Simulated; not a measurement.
# Cl8Zr2, r2SCAN: a self-consistent calculation at fixed positions

Program: an electronic-structure code (development build), plane waves with its own PAW datasets. The cell matches entry 1537550 of the Crystallography Open Database, at 1.038 times its volume per atom.

## Input

Lengths are in Å, energies in eV and positions fractional. Keys for the starting density, mixing and convergence are left out.

```yaml
crystal:
  lattice:
    - [6.441291, 0.0, 0.0]
    - [0.0, 7.500494, 0.0]
    - [-2.093799, 0.0, 5.978948]
  atoms:
    - { symbol: Cl, position: [0.2263, 0.1076, 0.9978] }
    - { symbol: Cl, position: [0.7737, 0.1076, 0.5022] }
    - { symbol: Cl, position: [0.7737, 0.8924, 0.0022] }
    - { symbol: Cl, position: [0.2263, 0.8924, 0.4978] }
    - { symbol: Zr, position: [0.0, 0.1641, 0.25] }
    - { symbol: Zr, position: [0.0, 0.8359, 0.75] }
    - { symbol: Cl, position: [0.7448, 0.3629, 0.0205] }
    - { symbol: Cl, position: [0.2552, 0.3629, 0.4795] }
    - { symbol: Cl, position: [0.2552, 0.6371, 0.9795] }
    - { symbol: Cl, position: [0.7448, 0.6371, 0.5205] }
kpoints:
  mp_grid: { grid: [3, 3, 3], shift: [0.5, 0.0, 0.0] }
magnetization:
  spin_polarized: false
scf:
  occupations: { method: fermi_dirac, width: 0.0149 }
  lower_state_search: "off"
hamiltonian:
  pseudopotentials: { kind: paw }
  xc: r2scan
basis:
  ecutwfc: 500
```

## Result

- Free energy: -17079.2270 eV per cell, -1707.9227 eV per atom (its zero depends on the PAW datasets)
- Energy extrapolated to zero smearing: -17079.2270 eV per cell
- Valence electrons: 80
- k-points at the start of the run: 10
- Spin: not polarised

Electrons near each atom are the smooth valence density's integral over a sphere (radii in Å: Cl 1.28, Zr 1.40). The spheres may overlap, only waves up to 11 Å⁻¹ are summed, and the values aren't ionic charges.

| Atom | Electrons |
|---|---|
| Cl 1 | 6.26 |
| Cl 2 | 6.26 |
| Cl 3 | 6.26 |
| Cl 4 | 6.26 |
| Zr 5 | 9.92 |
| Zr 6 | 9.92 |
| Cl 7 | 6.24 |
| Cl 8 | 6.24 |
| Cl 9 | 6.24 |
| Cl 10 | 6.24 |

Long-wave Fourier components of the smooth valence density, as its integral over the cell times exp(-iG·r), in electrons:

| h k l | d, Å | Re | Im |
|---|---|---|---|
| 0 1 0 | 7.500 | 13.6 | 0.00 |
| 1 0 0 | 6.079 | 21.8 | 0.00 |
| 1 1 0 | 4.723 | 11.4 | 0.00 |
| 1 -1 0 | 4.723 | 11.4 | 0.00 |
| 0 1 1 | 4.675 | -16.2 | 0.00 |
| 0 1 -1 | 4.675 | 16.2 | 0.00 |
| 1 1 -1 | 4.279 | 16.2 | 0.00 |
| 1 -1 -1 | 4.279 | -16.2 | 0.00 |
| 0 2 0 | 3.750 | -5.76 | 0.00 |
| 1 1 1 | 3.315 | -8.59 | 0.00 |
| 1 -1 1 | 3.315 | 8.59 | 0.00 |
| 1 2 0 | 3.192 | -5.22 | 0.00 |
| 1 -2 0 | 3.192 | -5.22 | 0.00 |
| 0 2 1 | 3.177 | -8.59 | 0.00 |

This state isn't known to be the ground state.
